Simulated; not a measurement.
# O3PbCo, HSE06: a self-consistent calculation at fixed positions

Program: an electronic-structure code (development build), plane waves with its own PAW datasets. The cell is a known structure type with other elements put in, at an estimated volume. It was generated, and needn't be a real material.

## Input

Lengths are in Å, energies in eV and positions fractional. Keys for the starting density, mixing and convergence are left out.

```yaml
crystal:
  lattice:
    - [3.784608, 0.0, 0.0]
    - [0.0, 3.784608, 0.0]
    - [0.0, 0.0, 4.008452]
  atoms:
    - { symbol: O, position: [0.5, 0.0, 0.613] }
    - { symbol: O, position: [0.0, 0.5, 0.613] }
    - { symbol: O, position: [0.5, 0.5, 0.1339] }
    - { symbol: Pb, position: [0.0, 0.0, 0.0] }
    - { symbol: Co, position: [0.5, 0.5, 0.5281], spin: 3.0 }
kpoints:
  mp_grid: { grid: [5, 5, 5], shift: [0, 0, 0] }
magnetization:
  spin_polarized: true
scf:
  occupations: { method: gaussian, width: 0.0197 }
hamiltonian:
  pseudopotentials: { kind: paw }
  xc: hse06
basis:
  ecutwfc: 420
```

## Result

- Free energy: -18731.2473 eV per cell, -3746.2495 eV per atom (its zero depends on the PAW datasets)
- Energy extrapolated to zero smearing: -18731.2471 eV per cell
- Valence electrons: 49
- k-points at the start of the run: 18
- Spin: collinear
- Total spin moment of the cell: about 1.8 μB

Electrons near each atom are the smooth valence density's integral over a sphere (radii in Å: O 0.95, Pb 1.40, Co 1.39). The spheres may overlap, only waves up to 11 Å⁻¹ are summed, and the values aren't ionic charges. The spin moments are the program's own, from other spheres that don't overlap.

| Atom | Electrons | Spin moment, μB |
|---|---|---|
| O 1 | 5.69 | -0.04 |
| O 2 | 5.69 | -0.04 |
| O 3 | 5.76 | 0.32 |
| Pb 4 | 11.85 | 0.03 |
| Co 5 | 18.29 | 1.26 |

Long-wave Fourier components of the smooth valence density, as the integral over the cell of the density times exp(-iG·r), in electrons:

| h k l | d, Å | Re | Im |
|---|---|---|---|
| 0 0 1 | 4.008 | -8.72 | 5.27 |
| 0 1 0 | 3.785 | -9.44 | 0.00 |
| 1 0 0 | 3.785 | -9.44 | 0.00 |
| 0 1 1 | 2.752 | 15.7 | 1.06 |
| 0 1 -1 | 2.752 | 15.7 | -1.06 |
| 1 0 1 | 2.752 | 15.7 | 1.06 |
| 1 0 -1 | 2.752 | 15.7 | -1.06 |
| 1 1 0 | 2.676 | 14.0 | 0.00 |
| 1 -1 0 | 2.676 | 14.0 | 0.00 |
| 1 1 1 | 2.226 | 2.47 | -5.37 |
| 1 1 -1 | 2.226 | 2.47 | 5.37 |
| 1 -1 1 | 2.226 | 2.47 | -5.37 |
| 1 -1 -1 | 2.226 | 2.47 | 5.37 |
| 0 0 2 | 2.004 | 13.9 | -12.3 |

A later search on this cell and these settings reached a state 106 meV per atom lower, so the state above isn't the ground state. A hybrid can settle in a wrong state on a partly filled d or f shell, so these values are doubtful.
